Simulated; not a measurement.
# O2Ni2, PBE: a self-consistent calculation at fixed positions

Program: an electronic-structure code (development build), plane waves with its own PAW datasets. The cell is a known structure type with other elements put in, at an estimated volume. It was generated, and needn't be a real material.

## Input

Lengths are in Å, energies in eV and positions fractional. Keys for the starting density, mixing and convergence are left out.

```yaml
crystal:
  lattice:
    - [2.887915, 0.0, 0.0]
    - [0.0, 2.887915, 0.0]
    - [0.0, 0.0, 5.077758]
  atoms:
    - { symbol: O, position: [0.0, 0.0, 0.25] }
    - { symbol: O, position: [0.0, 0.0, 0.75] }
    - { symbol: Ni, position: [0.5, 0.0, 0.0], spin: 1.85, spin_axis: [0.0, 0.0, 1.0] }
    - { symbol: Ni, position: [0.0, 0.5, 0.5], spin: 1.85, spin_axis: [0.86603, 0.0, 0.5] }
kpoints:
  mp_grid: { grid: [6, 6, 4], shift: [0.5, 0.5, 0.0] }
magnetization:
  noncollinear: true
  spin_orbit: false
scf:
  occupations: { method: fermi_dirac, width: 0.0584 }
hamiltonian:
  pseudopotentials: { kind: paw }
  xc: pbe
basis:
  ecutwfc: 420
```

## Result

The moments were held by a constraint that the input above leaves out: spin_locking {"lock_directions": true}.

- Free energy: -12812.6521 eV per cell, -3203.1630 eV per atom (its zero depends on the PAW datasets)
- Energy extrapolated to zero smearing: -12812.6380 eV per cell
- Valence electrons: 48
- k-points at the start of the run: 18
- Spin: spinor wavefunctions, with every site's spin moment under 0.01 μB

Electrons near each atom are the smooth valence density's integral over a sphere (radii in Å: O 0.95, Ni 1.38). The spheres may overlap, only waves up to 11 Å⁻¹ are summed, and the values aren't ionic charges.

| Atom | Electrons |
|---|---|
| O 1 | 5.68 |
| O 2 | 5.68 |
| Ni 3 | 18.19 |
| Ni 4 | 18.19 |

Long-wave Fourier components of the smooth valence density, as its integral over the cell times exp(-iG·r), in electrons:

| h k l | d, Å | Re | Im |
|---|---|---|---|
| 0 1 0 | 2.888 | 8.46 | 0.00 |
| 1 0 0 | 2.888 | 8.46 | 0.00 |
| 0 0 2 | 2.539 | 17.1 | 0.00 |
| 0 1 1 | 2.510 | 24.6 | 0.00 |
| 0 1 -1 | 2.510 | 24.6 | 0.00 |
| 1 0 1 | 2.510 | -24.6 | 0.00 |
| 1 0 -1 | 2.510 | -24.6 | 0.00 |
| 1 1 0 | 2.042 | -15.2 | 0.00 |
| 1 -1 0 | 2.042 | -15.2 | 0.00 |
| 0 1 2 | 1.907 | -5.65 | 0.00 |
| 0 1 -2 | 1.907 | -5.65 | 0.00 |
| 1 0 2 | 1.907 | -5.65 | 0.00 |
| 1 0 -2 | 1.907 | -5.65 | 0.00 |
| 1 1 2 | 1.591 | -20.9 | 0.00 |
